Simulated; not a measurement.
# Cr2Na4F8, BLYP: a self-consistent calculation at fixed positions

Program: an electronic-structure code (development build), plane waves with its own PAW datasets. The cell is strained, with displaced atoms. It was generated, and needn't be a real material.

## Input

Lengths are in Å, energies in eV and positions fractional. Keys for the starting density, mixing and convergence are left out.

```yaml
crystal:
  lattice:
    - [3.45372, 0.023791, -0.012371]
    - [0.067857, 9.717362, 0.055978]
    - [-0.311471, 0.031166, 5.845175]
  atoms:
    - { symbol: Cr, position: [0.98361, 0.010743, 0.005631] }
    - { symbol: Cr, position: [0.002534, 0.500033, 0.489491] }
    - { symbol: Na, position: [0.5635, 0.180088, 0.409892] }
    - { symbol: Na, position: [0.493602, 0.673008, 0.083822] }
    - { symbol: Na, position: [0.465696, 0.816616, 0.575916] }
    - { symbol: Na, position: [0.555768, 0.318404, 0.949452] }
    - { symbol: F, position: [0.531355, 0.45727, 0.265828] }
    - { symbol: F, position: [0.440305, 0.951633, 0.241576] }
    - { symbol: F, position: [0.412732, 0.548839, 0.7376] }
    - { symbol: F, position: [0.561172, 0.055064, 0.781208] }
    - { symbol: F, position: [0.035726, 0.195395, 0.140042] }
    - { symbol: F, position: [0.027601, 0.686707, 0.363895] }
    - { symbol: F, position: [0.023621, 0.792381, 0.841616] }
    - { symbol: F, position: [0.022966, 0.326411, 0.611937] }
kpoints:
  mp_grid: { grid: [5, 2, 3], shift: [0.0, 0.5, 0.5] }
magnetization:
  spin_polarized: false
scf:
  occupations: { method: fermi_dirac }
  lower_state_search: "off"
hamiltonian:
  pseudopotentials: { kind: paw }
  xc: blyp
basis:
  ecutwfc: 420
```

## Result

- Free energy: -19223.0837 eV per cell, -1373.0774 eV per atom (its zero depends on the PAW datasets)
- Energy extrapolated to zero smearing: -19222.7464 eV per cell
- Valence electrons: 120
- k-points at the start of the run: 15
- Spin: not polarised

Electrons near each atom are the smooth valence density's integral over a sphere (radii in Å: Cr 1.40, Na 1.40, F 0.96). The spheres may overlap, only waves up to 11 Å⁻¹ are summed, and the values aren't ionic charges.

| Atom | Electrons |
|---|---|
| Cr 1 | 13.24 |
| Cr 2 | 13.64 |
| Na 3 | 8.28 |
| Na 4 | 8.31 |
| Na 5 | 8.32 |
| Na 6 | 8.28 |
| F 7 | 6.70 |
| F 8 | 6.68 |
| F 9 | 6.68 |
| F 10 | 6.70 |
| F 11 | 6.73 |
| F 12 | 6.73 |
| F 13 | 6.68 |
| F 14 | 6.75 |

Long-wave Fourier components of the smooth valence density, as its integral over the cell times exp(-iG·r), in electrons:

| h k l | d, Å | Re | Im |
|---|---|---|---|
| 0 1 0 | 9.716 | -2.33 | -0.54 |
| 0 0 1 | 5.844 | -0.38 | -3.71 |
| 0 1 1 | 5.033 | 17.8 | -1.84 |
| 0 1 -1 | 4.982 | 23.2 | -2.63 |
| 0 2 0 | 4.858 | 5.82 | -3.26 |
| 0 2 1 | 3.757 | -8.39 | -4.50 |
| 0 2 -1 | 3.715 | 8.29 | -3.07 |
| 1 0 0 | 3.448 | -5.19 | -1.72 |
| 1 1 0 | 3.264 | 7.61 | 2.12 |
| 0 3 0 | 3.239 | 0.99 | -3.72 |
| 1 -1 0 | 3.235 | -9.60 | 3.42 |
| 1 0 -1 | 3.046 | -3.11 | 1.16 |
| 0 0 2 | 2.922 | 9.05 | 0.73 |
| 1 1 -1 | 2.913 | 37.1 | -0.53 |

This state isn't known to be the ground state.
